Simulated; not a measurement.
# InKRb2F6, PBE: a self-consistent calculation at fixed positions

Program: an electronic-structure code (development build), plane waves with its own PAW datasets. The cell is strained, with displaced atoms. It was generated, and needn't be a real material.

## Input

Lengths are in Å, energies in eV and positions fractional. Keys for the starting density, mixing and convergence are left out.

```yaml
crystal:
  lattice:
    - [-0.035755, 6.557133, 0.035811]
    - [6.349693, -0.035755, 0.112953]
    - [3.076924, 3.235312, -4.411668]
  atoms:
    - { symbol: In, position: [0.986397, 0.990825, 0.03647] }
    - { symbol: K, position: [0.522202, 0.488158, 0.959195] }
    - { symbol: Rb, position: [0.78566, 0.26692, 0.48692] }
    - { symbol: Rb, position: [0.270202, 0.770083, 0.476699] }
    - { symbol: F, position: [0.272644, 0.780878, 0.014391] }
    - { symbol: F, position: [0.855639, 0.74275, 0.990653] }
    - { symbol: F, position: [0.722962, 0.157588, 0.035119] }
    - { symbol: F, position: [0.201507, 0.255274, 0.994983] }
    - { symbol: F, position: [0.227213, 0.149739, 0.579657] }
    - { symbol: F, position: [0.785505, 0.77007, 0.445979] }
kpoints:
  mp_grid: { grid: [4, 4, 4], shift: [0.0, 0.5, 0.0] }
magnetization:
  spin_polarized: false
scf:
  occupations: { method: fermi_dirac }
  lower_state_search: "off"
hamiltonian:
  pseudopotentials: { kind: paw }
  xc: pbe
basis:
  ecutwfc: 420
```

## Result

- Free energy: -18529.7888 eV per cell, -1852.9789 eV per atom (its zero depends on the PAW datasets)
- Energy extrapolated to zero smearing: -18529.7888 eV per cell
- Valence electrons: 82
- k-points at the start of the run: 32
- Spin: not polarised

Electrons near each atom are the smooth valence density's integral over a sphere (radii in Å: In 1.40, K 1.40, Rb 1.40, F 0.96). The spheres may overlap, only waves up to 11 Å⁻¹ are summed, and the values aren't ionic charges.

| Atom | Electrons |
|---|---|
| In 1 | 12.16 |
| K 2 | 7.94 |
| Rb 3 | 7.44 |
| Rb 4 | 7.46 |
| F 5 | 6.68 |
| F 6 | 6.74 |
| F 7 | 6.73 |
| F 8 | 6.73 |
| F 9 | 6.70 |
| F 10 | 6.81 |

Long-wave Fourier components of the smooth valence density, as its integral over the cell times exp(-iG·r), in electrons:

| h k l | d, Å | Re | Im |
|---|---|---|---|
| 1 0 0 | 5.322 | 10.2 | 0.40 |
| 0 1 0 | 5.270 | 12.4 | 2.29 |
| 1 0 1 | 5.264 | 9.88 | -3.19 |
| 0 1 1 | 5.095 | 7.64 | -3.65 |
| 1 -1 0 | 4.586 | 14.7 | -3.93 |
| 1 1 1 | 4.534 | 16.7 | 6.36 |
| 0 0 1 | 4.484 | 17.7 | -2.34 |
| 2 0 1 | 3.278 | 16.3 | -1.10 |
| 1 1 0 | 3.243 | 11.9 | -0.09 |
| 1 -1 1 | 3.235 | 13.1 | 4.80 |
| 1 -1 -1 | 3.178 | 8.55 | -1.63 |
| 0 2 1 | 3.173 | 11.6 | 1.96 |
| 1 1 2 | 3.136 | 10.0 | -1.46 |
| 2 -1 1 | 2.787 | 14.5 | -4.58 |

This state isn't known to be the ground state.
